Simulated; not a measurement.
# O2HgRb2, r2SCAN: a self-consistent calculation at fixed positions

Program: an electronic-structure code (development build), plane waves with its own PAW datasets. The cell is a known structure type with other elements put in, at an estimated volume. It was generated, and needn't be a real material.

## Input

Lengths are in Å, energies in eV and positions fractional. Keys for the starting density, mixing and convergence are left out.

```yaml
crystal:
  lattice:
    - [0.0, 4.342036, 0.0]
    - [4.342036, 0.0, 0.0]
    - [2.171018, 2.171018, -7.241718]
  atoms:
    - { symbol: O, position: [0.136, 0.136, 0.728] }
    - { symbol: O, position: [0.864, 0.864, 0.272] }
    - { symbol: Hg, position: [0.0, 0.0, 0.0] }
    - { symbol: Rb, position: [0.343, 0.343, 0.314] }
    - { symbol: Rb, position: [0.657, 0.657, 0.686] }
kpoints:
  mp_grid: { grid: [4, 4, 3], shift: [0.0, 0.0, 0.0] }
magnetization:
  spin_polarized: false
scf:
  occupations: { method: gaussian, width: 0.0695 }
  lower_state_search: "off"
hamiltonian:
  pseudopotentials: { kind: paw }
  xc: r2scan
basis:
  ecutwfc: 500
```

## Result

- Free energy: -21521.3905 eV per cell, -4304.2781 eV per atom (its zero depends on the PAW datasets)
- Energy extrapolated to zero smearing: -21521.3905 eV per cell
- Valence electrons: 50
- k-points at the start of the run: 17
- Spin: not polarised

Electrons near each atom are the smooth valence density's integral over a sphere (radii in Å: O 0.95, Hg 1.40, Rb 1.40). The spheres may overlap, only waves up to 11 Å⁻¹ are summed, and the values aren't ionic charges.

| Atom | Electrons |
|---|---|
| O 1 | 5.58 |
| O 2 | 5.58 |
| Hg 3 | 18.88 |
| Rb 4 | 7.46 |
| Rb 5 | 7.46 |

Long-wave Fourier components of the smooth valence density, as its integral over the cell times exp(-iG·r), in electrons:

| h k l | d, Å | Re | Im |
|---|---|---|---|
| 0 0 1 | 7.242 | 10.6 | 0.00 |
| 0 1 0 | 4.159 | 16.1 | 0.00 |
| 0 1 1 | 4.159 | 16.1 | 0.00 |
| 1 0 0 | 4.159 | 16.1 | 0.00 |
| 1 0 1 | 4.159 | 16.1 | 0.00 |
| 0 0 2 | 3.621 | -2.94 | 0.00 |
| 0 1 2 | 3.228 | 14.2 | 0.00 |
| 0 1 -1 | 3.228 | 14.2 | 0.00 |
| 1 0 2 | 3.228 | 14.2 | 0.00 |
| 1 0 -1 | 3.228 | 14.2 | 0.00 |
| 1 1 1 | 3.070 | 30.4 | 0.00 |
| 1 -1 0 | 3.070 | 30.4 | 0.00 |
| 1 1 0 | 2.827 | 7.56 | 0.00 |
| 1 1 2 | 2.827 | 7.56 | 0.00 |

This state isn't known to be the ground state.
